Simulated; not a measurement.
# Nd2As2S2, PBE: a self-consistent calculation at fixed positions

Program: an electronic-structure code (development build), plane waves with its own PAW datasets. The cell is a known structure type with other elements put in, then strained and with its atoms displaced. It was generated, and needn't be a real material.

## Input

Lengths are in Å, energies in eV and positions fractional. Keys for the starting density, mixing and convergence are left out.

```yaml
crystal:
  lattice:
    - [4.096376, -0.078106, 0.107828]
    - [-0.078106, 3.809309, -0.019289]
    - [0.227054, -0.040617, 8.434353]
  atoms:
    - { symbol: Nd, position: [0.236831, 0.226778, 0.203502] }
    - { symbol: Nd, position: [0.734765, 0.808933, 0.787503] }
    - { symbol: As, position: [0.249945, 0.727245, 0.504673] }
    - { symbol: As, position: [0.744026, 0.176452, 0.510579] }
    - { symbol: S, position: [0.762421, 0.769812, 0.132219] }
    - { symbol: S, position: [0.253519, 0.256835, 0.872577] }
kpoints:
  mp_grid: { grid: [5, 5, 2], shift: [0.5, 0.5, 0.0] }
magnetization:
  spin_polarized: false
scf:
  occupations: { method: fermi_dirac }
  lower_state_search: "off"
hamiltonian:
  pseudopotentials: { kind: paw }
  xc: pbe
basis:
  ecutwfc: 420
```

## Result

- Free energy: -26184.0744 eV per cell, -4364.0124 eV per atom (its zero depends on the PAW datasets)
- Energy extrapolated to zero smearing: -26183.5178 eV per cell
- Valence electrons: 70
- k-points at the start of the run: 26
- Spin: not polarised

Electrons near each atom are the smooth valence density's integral over a sphere (radii in Å: Nd 1.40, As 1.40, S 1.32). The spheres may overlap, only waves up to 11 Å⁻¹ are summed, and the values aren't ionic charges.

| Atom | Electrons |
|---|---|
| Nd 1 | 11.54 |
| Nd 2 | 11.59 |
| As 3 | 13.98 |
| As 4 | 14.04 |
| S 5 | 5.40 |
| S 6 | 5.41 |

Long-wave Fourier components of the smooth valence density, as its integral over the cell times exp(-iG·r), in electrons:

| h k l | d, Å | Re | Im |
|---|---|---|---|
| 0 0 1 | 8.425 | -14.3 | 1.43 |
| 0 0 2 | 4.213 | 7.54 | -3.19 |
| 1 0 0 | 4.090 | -0.33 | -0.01 |
| 0 1 0 | 3.807 | 8.11 | 0.59 |
| 1 0 1 | 3.758 | -10.5 | -2.28 |
| 1 0 -1 | 3.605 | 11.3 | 1.17 |
| 0 1 -1 | 3.480 | 7.00 | -3.22 |
| 0 1 1 | 3.458 | -11.3 | -0.14 |
| 1 0 2 | 3.015 | -0.67 | -1.44 |
| 1 0 -2 | 2.860 | 0.22 | 0.19 |
| 1 -1 0 | 2.843 | -2.08 | 7.91 |
| 0 1 -2 | 2.836 | 1.81 | 1.22 |
| 0 1 2 | 2.813 | -1.53 | 0.36 |
| 0 0 3 | 2.808 | -30.7 | 2.17 |

This state isn't known to be the ground state.
